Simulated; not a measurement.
# Ni2O2, PBEsol: a self-consistent calculation at fixed positions

Program: an electronic-structure code (development build), plane waves with its own PAW datasets. The cell is a known structure type with other elements put in, at an estimated volume. It was generated, and needn't be a real material.

## Input

Lengths are in Å, energies in eV and positions fractional. Keys for the starting density, mixing and convergence are left out.

```yaml
crystal:
  lattice:
    - [2.281864, 1.697341, 0.0]
    - [2.281864, -1.697341, 0.0]
    - [0.746332, 0.0, -4.935996]
  atoms:
    - { symbol: Ni, position: [0.5, 0.0, 0.0], spin: 2, spin_axis: [0.67958, 0.1032, 0.72631] }
    - { symbol: Ni, position: [0.0, 0.5, 0.5], spin: 2, spin_axis: [0.07703, 0.13126, -0.98835] }
    - { symbol: O, position: [0.4523, 0.5477, 0.75] }
    - { symbol: O, position: [0.5477, 0.4523, 0.25] }
kpoints:
  mp_grid: { grid: [7, 7, 4], shift: [0.5, 0.5, 0.0] }
magnetization:
  noncollinear: true
  spin_orbit: false
scf:
  occupations: { method: fermi_dirac }
hamiltonian:
  pseudopotentials: { kind: paw }
  xc: pbesol
basis:
  ecutwfc: 420
```

## Result

- Free energy: -12729.6353 eV per cell, -3182.4088 eV per atom (its zero depends on the PAW datasets)
- Energy extrapolated to zero smearing: -12729.6006 eV per cell
- Valence electrons: 48
- k-points at the start of the run: 60
- Spin: spinor wavefunctions, with every site's spin moment under 0.01 μB

Electrons near each atom are the smooth valence density's integral over a sphere (radii in Å: Ni 1.38, O 0.95). The spheres may overlap, only waves up to 11 Å⁻¹ are summed, and the values aren't ionic charges.

| Atom | Electrons |
|---|---|
| Ni 1 | 18.36 |
| Ni 2 | 18.36 |
| O 3 | 5.70 |
| O 4 | 5.70 |

Long-wave Fourier components of the smooth valence density, as its integral over the cell times exp(-iG·r), in electrons:

| h k l | d, Å | Re | Im |
|---|---|---|---|
| 0 1 0 | 2.713 | -7.68 | 0.00 |
| 1 0 0 | 2.713 | -7.68 | 0.00 |
| 1 0 1 | 2.473 | -22.1 | 0.00 |
| 0 1 1 | 2.473 | 22.1 | 0.00 |
| 0 0 2 | 2.468 | 16.9 | 0.00 |
| 1 0 -1 | 2.292 | -25.3 | 0.00 |
| 0 1 -1 | 2.292 | 25.3 | 0.00 |
| 1 1 0 | 2.256 | -16.1 | 0.00 |
| 0 1 2 | 1.913 | 5.36 | 0.00 |
| 1 0 2 | 1.913 | 5.36 | 0.00 |
| 1 1 2 | 1.805 | -24.4 | 0.00 |
| 0 1 -2 | 1.749 | 4.71 | 0.00 |
| 1 0 -2 | 1.749 | 4.71 | 0.00 |
| 1 -1 0 | 1.697 | -14.1 | 0.00 |

This state isn't known to be the ground state.
